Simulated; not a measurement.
# Nb3CsO10Sr2, r2SCAN: a self-consistent calculation at fixed positions

Program: an electronic-structure code (development build), plane waves with its own PAW datasets. The cell is disordered. It was generated, and needn't be a real material.

## Input

Lengths are in Å, energies in eV and positions fractional. Keys for the starting density, mixing and convergence are left out.

```yaml
crystal:
  lattice:
    - [5.57028, -0.872045, 0.102196]
    - [-0.609467, 6.69419, 0.453273]
    - [0.655198, 0.738396, 6.502866]
  atoms:
    - { symbol: Nb, position: [0.661971, 0.088325, 0.922144] }
    - { symbol: Nb, position: [0.90589, 0.554068, 0.915197] }
    - { symbol: Cs, position: [0.723031, 0.254831, 0.394858] }
    - { symbol: Nb, position: [0.614523, 0.753606, 0.653739] }
    - { symbol: O, position: [0.89613, 0.674793, 0.217407] }
    - { symbol: O, position: [0.373954, 0.336477, 0.120904] }
    - { symbol: O, position: [0.989005, 0.564249, 0.568849] }
    - { symbol: O, position: [0.005827, 0.985741, 0.01681] }
    - { symbol: Sr, position: [0.130509, 0.933256, 0.394644] }
    - { symbol: Sr, position: [0.2033, 0.285452, 0.727262] }
    - { symbol: O, position: [0.295278, 0.626002, 0.482814] }
    - { symbol: O, position: [0.596957, 0.597972, 0.182816] }
    - { symbol: O, position: [0.479563, 0.736414, 0.997916] }
    - { symbol: O, position: [0.522923, 0.83682, 0.322167] }
    - { symbol: O, position: [0.261881, 0.897798, 0.034568] }
    - { symbol: O, position: [0.194438, 0.600185, 0.25208] }
kpoints:
  mp_grid: { grid: [4, 3, 3], shift: [0.0, 0.0, 0.0] }
magnetization:
  spin_polarized: false
scf:
  occupations: { method: fermi_dirac, width: 0.1466 }
  lower_state_search: "off"
hamiltonian:
  pseudopotentials: { kind: paw }
  xc: r2scan
basis:
  ecutwfc: 500
```

## Result

- Free energy: -32142.7702 eV per cell, -2008.9231 eV per atom (its zero depends on the PAW datasets)
- Energy extrapolated to zero smearing: -32142.3718 eV per cell
- Valence electrons: 128
- k-points at the start of the run: 19
- Spin: not polarised

Electrons near each atom are the smooth valence density's integral over a sphere (radii in Å: Nb 1.40, Cs 1.40, O 0.95, Sr 1.40). The spheres may overlap, only waves up to 11 Å⁻¹ are summed, and the values aren't ionic charges.

| Atom | Electrons |
|---|---|
| Nb 1 | 11.01 |
| Nb 2 | 11.03 |
| Cs 3 | 6.79 |
| Nb 4 | 11.15 |
| O 5 | 5.52 |
| O 6 | 5.39 |
| O 7 | 5.60 |
| O 8 | 5.54 |
| Sr 9 | 8.18 |
| Sr 10 | 8.17 |
| O 11 | 5.56 |
| O 12 | 5.41 |
| O 13 | 5.49 |
| O 14 | 5.54 |
| O 15 | 5.47 |
| O 16 | 5.40 |

Long-wave Fourier components of the smooth valence density, as the integral over the cell of the density times exp(-iG·r), in electrons:

| h k l | d, Å | Re | Im |
|---|---|---|---|
| 0 0 1 | 6.413 | 11.2 | -6.67 |
| 0 1 0 | 6.405 | -6.53 | 24.5 |
| 1 0 0 | 5.413 | -2.30 | 1.89 |
| 0 1 1 | 5.066 | 15.9 | -3.46 |
| 1 -1 0 | 4.806 | -6.15 | 3.98 |
| 1 0 1 | 4.471 | -9.87 | 8.57 |
| 0 1 -1 | 4.137 | -2.84 | -5.37 |
| 1 -1 -1 | 3.884 | 10.9 | -7.60 |
| 1 0 -1 | 3.867 | 6.01 | 2.82 |
| 1 -1 1 | 3.809 | -6.63 | -6.19 |
| 1 1 0 | 3.683 | -7.38 | -3.34 |
| 1 1 1 | 3.538 | 1.67 | -16.2 |
| 0 0 2 | 3.207 | 7.96 | 0.97 |
| 0 2 0 | 3.203 | -2.32 | -11.4 |

This state isn't known to be the ground state.
